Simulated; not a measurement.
# Ca7F2Hf3, r2SCAN: a self-consistent calculation at fixed positions

Program: an electronic-structure code (development build), plane waves with its own PAW datasets. The cell is a known structure type with other elements put in, at an estimated volume, with no exact symmetry. It was generated, and needn't be a real material.

## Input

Lengths are in Å, energies in eV and positions fractional. Keys for the starting density, mixing and convergence are left out.

```yaml
crystal:
  lattice:
    - [4.84545819, -0.01154304, -0.0180726]
    - [2.45189449, -12.18564602, -0.01852584]
    - [0.01799889, -0.00374043, -4.81859781]
  atoms:
    - { symbol: Ca, position: [0.01801, 0.995252, 0.015861] }
    - { symbol: F, position: [0.111512, 0.804271, 0.005939] }
    - { symbol: F, position: [0.90256, 0.19846, 0.990617] }
    - { symbol: Ca, position: [0.409099, 0.202484, 0.02749] }
    - { symbol: Ca, position: [0.597819, 0.806534, 0.993067] }
    - { symbol: Ca, position: [0.206428, 0.597065, 0.002321] }
    - { symbol: Ca, position: [0.81225, 0.39688, 0.986233] }
    - { symbol: Hf, position: [0.310435, 0.417378, 0.526947] }
    - { symbol: Hf, position: [0.707664, 0.591162, 0.500444] }
    - { symbol: Hf, position: [0.492129, 0.998379, 0.492462] }
    - { symbol: Ca, position: [0.10664, 0.801887, 0.509601] }
    - { symbol: Ca, position: [0.882121, 0.20441, 0.500759] }
kpoints:
  mp_grid: { grid: [4, 2, 4], shift: [0.0, 0.0, 0.5] }
magnetization:
  spin_polarized: false
scf:
  occupations: { method: fermi_dirac }
  lower_state_search: "off"
hamiltonian:
  pseudopotentials: { kind: paw }
  xc: r2scan
basis:
  ecutwfc: 500
```

## Result

- Free energy: -61570.0959 eV per cell, -5130.8413 eV per atom (its zero depends on the PAW datasets)
- Energy extrapolated to zero smearing: -61569.7889 eV per cell
- Valence electrons: 162
- k-points at the start of the run: 16
- Spin: not polarised

Electrons near each atom are the smooth valence density's integral over a sphere (radii in Å: Ca 1.40, F 0.96, Hf 1.40). The spheres may overlap, only waves up to 11 Å⁻¹ are summed, and the values aren't ionic charges.

| Atom | Electrons |
|---|---|
| Ca 1 | 8.58 |
| F 2 | 6.78 |
| F 3 | 6.77 |
| Ca 4 | 8.54 |
| Ca 5 | 8.56 |
| Ca 6 | 8.56 |
| Ca 7 | 8.57 |
| Hf 8 | 23.83 |
| Hf 9 | 23.80 |
| Hf 10 | 23.81 |
| Ca 11 | 8.55 |
| Ca 12 | 8.54 |

Long-wave Fourier components of the smooth valence density, as its integral over the cell times exp(-iG·r), in electrons:

| h k l | d, Å | Re | Im |
|---|---|---|---|
| 0 1 0 | 12.180 | -7.46 | 1.08 |
| 0 2 0 | 6.090 | 21.2 | 1.52 |
| 0 0 1 | 4.819 | -30.0 | 2.17 |
| 1 1 0 | 4.757 | -8.10 | -1.05 |
| 1 0 0 | 4.748 | -14.2 | -1.21 |
| 0 1 1 | 4.483 | 15.4 | -6.73 |
| 0 1 -1 | 4.478 | 13.6 | 4.14 |
| 1 2 0 | 4.170 | 1.74 | -4.92 |
| 1 -1 0 | 4.152 | 0.76 | -2.02 |
| 0 3 0 | 4.060 | 1.69 | 3.17 |
| 0 2 1 | 3.781 | -39.9 | 2.22 |
| 0 2 -1 | 3.776 | -31.7 | 1.22 |
| 1 3 0 | 3.444 | -47.3 | 3.08 |
| 1 -2 0 | 3.427 | -48.5 | -2.82 |

This state isn't known to be the ground state.
